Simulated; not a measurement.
# Ba2Ge2Hf2, PBE: a self-consistent calculation at fixed positions

Program: an electronic-structure code (development build), plane waves with its own PAW datasets. The cell is a known structure type with other elements put in, at an estimated volume, with no exact symmetry. It was generated, and needn't be a real material.

## Input

Lengths are in Å, energies in eV and positions fractional. Keys for the starting density, mixing and convergence are left out.

```yaml
crystal:
  lattice:
    - [4.80905773, 0.05726635, 0.01983127]
    - [-2.35493426, 3.90928618, -0.14508531]
    - [0.03966255, -0.31216069, 8.63463254]
  atoms:
    - { symbol: Ba, position: [0.986046, 0.998734, 0.998894] }
    - { symbol: Ba, position: [0.998372, 0.998, 0.494408] }
    - { symbol: Ge, position: [0.358598, 0.678669, 0.757558] }
    - { symbol: Ge, position: [0.64057, 0.320983, 0.249391] }
    - { symbol: Hf, position: [0.336881, 0.655836, 0.255597] }
    - { symbol: Hf, position: [0.644391, 0.327158, 0.752201] }
kpoints:
  mp_grid: { grid: [4, 5, 2], shift: [0.5, 0.0, 0.0] }
magnetization:
  spin_polarized: false
scf:
  occupations: { method: fermi_dirac }
  lower_state_search: "off"
hamiltonian:
  pseudopotentials: { kind: paw }
  xc: pbe
basis:
  ecutwfc: 420
```

## Result

- Free energy: -51930.7685 eV per cell, -8655.1281 eV per atom (its zero depends on the PAW datasets)
- Energy extrapolated to zero smearing: -51930.6584 eV per cell
- Valence electrons: 100
- k-points at the start of the run: 20
- Spin: not polarised

Electrons near each atom are the smooth valence density's integral over a sphere (radii in Å: Ba 1.40, Ge 1.40, Hf 1.40). The spheres may overlap, only waves up to 11 Å⁻¹ are summed, and the values aren't ionic charges.

| Atom | Electrons |
|---|---|
| Ba 1 | 7.48 |
| Ba 2 | 7.46 |
| Ge 3 | 13.16 |
| Ge 4 | 13.15 |
| Hf 5 | 24.01 |
| Hf 6 | 24.02 |

Long-wave Fourier components of the smooth valence density, as its integral over the cell times exp(-iG·r), in electrons:

| h k l | d, Å | Re | Im |
|---|---|---|---|
| 0 0 1 | 8.618 | 0.17 | -0.25 |
| 0 0 2 | 4.309 | -53.4 | 3.54 |
| 1 0 0 | 4.148 | -26.9 | -0.89 |
| 1 -1 0 | 4.056 | -15.8 | 0.31 |
| 0 1 0 | 3.930 | -19.9 | -1.00 |
| 1 0 -1 | 3.780 | 15.2 | 2.83 |
| 1 -1 1 | 3.735 | 15.9 | -0.02 |
| 1 0 1 | 3.696 | -15.4 | -1.18 |
| 0 1 -1 | 3.675 | -13.8 | -2.05 |
| 1 -1 -1 | 3.608 | -15.7 | -0.09 |
| 0 1 1 | 3.484 | 13.5 | 1.22 |
| 1 0 -2 | 3.032 | 37.7 | 2.67 |
| 1 -1 2 | 3.022 | 28.0 | -0.36 |
| 0 1 -2 | 3.011 | 34.5 | 2.09 |

This state isn't known to be the ground state.
